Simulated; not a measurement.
# Cu2H2, r2SCAN: a self-consistent calculation at fixed positions

Program: an electronic-structure code (development build), plane waves with its own PAW datasets. The cell matches entry 9008866 of the Crystallography Open Database, at 0.988 times its volume per atom.

## Input

Lengths are in Å, energies in eV and positions fractional. Keys for the starting density, mixing and convergence are left out.

```yaml
crystal:
  lattice:
    - [1.440631, 2.495245, 0.0]
    - [-1.440631, 2.495245, 0.0]
    - [0.0, 0.0, 4.59528]
  atoms:
    - { symbol: Cu, position: [0.33333, 0.33334, 0.0] }
    - { symbol: Cu, position: [0.66666, 0.66667, 0.5] }
    - { symbol: H, position: [0.33333, 0.33334, 0.385] }
    - { symbol: H, position: [0.66666, 0.66667, 0.885] }
kpoints:
  mp_grid: { grid: [7, 7, 4], shift: [0.0, 0.0, 0.0] }
magnetization:
  spin_polarized: false
scf:
  occupations: { method: gaussian, width: 0.269 }
  lower_state_search: "off"
hamiltonian:
  pseudopotentials: { kind: paw }
  xc: r2scan
basis:
  ecutwfc: 500
```

## Result

- Free energy: -13293.8668 eV per cell, -3323.4667 eV per atom (its zero depends on the PAW datasets)
- Energy extrapolated to zero smearing: -13293.8665 eV per cell
- Valence electrons: 40
- k-points at the start of the run: 24
- Spin: not polarised

Electrons near each atom are the smooth valence density's integral over a sphere (radii in Å: Cu 1.40, H 0.66). The spheres may overlap, only waves up to 11 Å⁻¹ are summed, and the values aren't ionic charges.

| Atom | Electrons |
|---|---|
| Cu 1 | 18.59 |
| Cu 2 | 18.59 |
| H 3 | 0.73 |
| H 4 | 0.73 |

Long-wave Fourier components of the smooth valence density, as its integral over the cell times exp(-iG·r), in electrons:

| h k l | d, Å | Re | Im |
|---|---|---|---|
| 0 1 0 | 2.495 | -13.8 | 0.00 |
| 1 0 0 | 2.495 | -13.8 | 0.00 |
| 1 1 0 | 2.495 | -13.8 | 0.00 |
| 0 0 2 | 2.298 | 25.3 | 1.07 |
| 0 1 1 | 2.193 | -0.58 | -20.5 |
| 0 1 -1 | 2.193 | 0.58 | -20.5 |
| 1 0 1 | 2.193 | -0.58 | -20.5 |
| 1 0 -1 | 2.193 | 0.58 | -20.5 |
| 1 1 1 | 2.193 | 0.58 | 20.5 |
| 1 1 -1 | 2.193 | -0.58 | 20.5 |
| 0 1 2 | 1.690 | -9.91 | -0.33 |
| 0 1 -2 | 1.690 | -9.91 | 0.33 |
| 1 0 2 | 1.690 | -9.91 | -0.33 |
| 1 0 -2 | 1.690 | -9.91 | 0.33 |

This state isn't known to be the ground state.
